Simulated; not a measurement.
# Au6Ge2Ru2, revPBE: a self-consistent calculation at fixed positions

Program: an electronic-structure code (development build), plane waves with its own PAW datasets. The cell is a known structure type with other elements put in, then strained and with its atoms displaced. It was generated, and needn't be a real material.

## Input

Lengths are in Å, energies in eV and positions fractional. Keys for the starting density, mixing and convergence are left out.

```yaml
crystal:
  lattice:
    - [6.102253, 0.018591, 0.016835]
    - [0.018591, 5.533527, 0.035967]
    - [0.014804, 0.031629, 5.312139]
  atoms:
    - { symbol: Au, position: [0.967068, 0.545658, 0.527893] }
    - { symbol: Au, position: [0.959625, 0.99725, 0.471121] }
    - { symbol: Au, position: [0.426791, 0.014052, 0.465313] }
    - { symbol: Au, position: [0.54295, 0.469514, 0.539802] }
    - { symbol: Au, position: [0.253801, 0.236366, 0.797032] }
    - { symbol: Au, position: [0.774336, 0.731543, 0.163594] }
    - { symbol: Ge, position: [0.203673, 0.266261, 0.318125] }
    - { symbol: Ge, position: [0.761746, 0.779784, 0.7649] }
    - { symbol: Ru, position: [0.227889, 0.736257, 0.033236] }
    - { symbol: Ru, position: [0.754953, 0.2149, 0.013522] }
kpoints:
  mp_grid: { grid: [3, 3, 4], shift: [0.5, 0.5, 0.5] }
magnetization:
  spin_polarized: false
scf:
  occupations: { method: fermi_dirac }
  lower_state_search: "off"
hamiltonian:
  pseudopotentials: { kind: paw }
  xc: revpbe
basis:
  ecutwfc: 420
```

## Result

- Free energy: -99310.2417 eV per cell, -9931.0242 eV per atom (its zero depends on the PAW datasets)
- Energy extrapolated to zero smearing: -99310.0787 eV per cell
- Valence electrons: 174
- k-points at the start of the run: 18
- Spin: not polarised

Electrons near each atom are the smooth valence density's integral over a sphere (radii in Å: Au 1.40, Ge 1.40, Ru 1.40). The spheres may overlap, only waves up to 11 Å⁻¹ are summed, and the values aren't ionic charges.

| Atom | Electrons |
|---|---|
| Au 1 | 18.40 |
| Au 2 | 18.37 |
| Au 3 | 18.31 |
| Au 4 | 18.07 |
| Au 5 | 18.10 |
| Au 6 | 18.37 |
| Ge 7 | 14.02 |
| Ge 8 | 14.08 |
| Ru 9 | 14.62 |
| Ru 10 | 14.66 |

Long-wave Fourier components of the smooth valence density, as its integral over the cell times exp(-iG·r), in electrons:

| h k l | d, Å | Re | Im |
|---|---|---|---|
| 1 0 0 | 6.102 | 10.5 | 5.08 |
| 0 1 0 | 5.533 | 3.23 | 0.41 |
| 0 0 1 | 5.312 | -27.2 | -0.85 |
| 1 1 0 | 4.112 | -26.6 | 4.07 |
| 1 -1 0 | 4.086 | 27.9 | -15.0 |
| 1 0 1 | 4.017 | 1.78 | -0.30 |
| 1 0 -1 | 3.996 | -1.23 | 10.3 |
| 0 1 1 | 3.856 | 6.83 | 2.60 |
| 0 1 -1 | 3.808 | -4.95 | 14.0 |
| 1 1 1 | 3.272 | 9.87 | 2.75 |
| 1 -1 -1 | 3.247 | -17.1 | 6.12 |
| 1 1 -1 | 3.231 | 15.4 | 9.97 |
| 1 -1 1 | 3.230 | -12.1 | 20.2 |
| 2 0 0 | 3.051 | -21.5 | 12.1 |

This state isn't known to be the ground state.
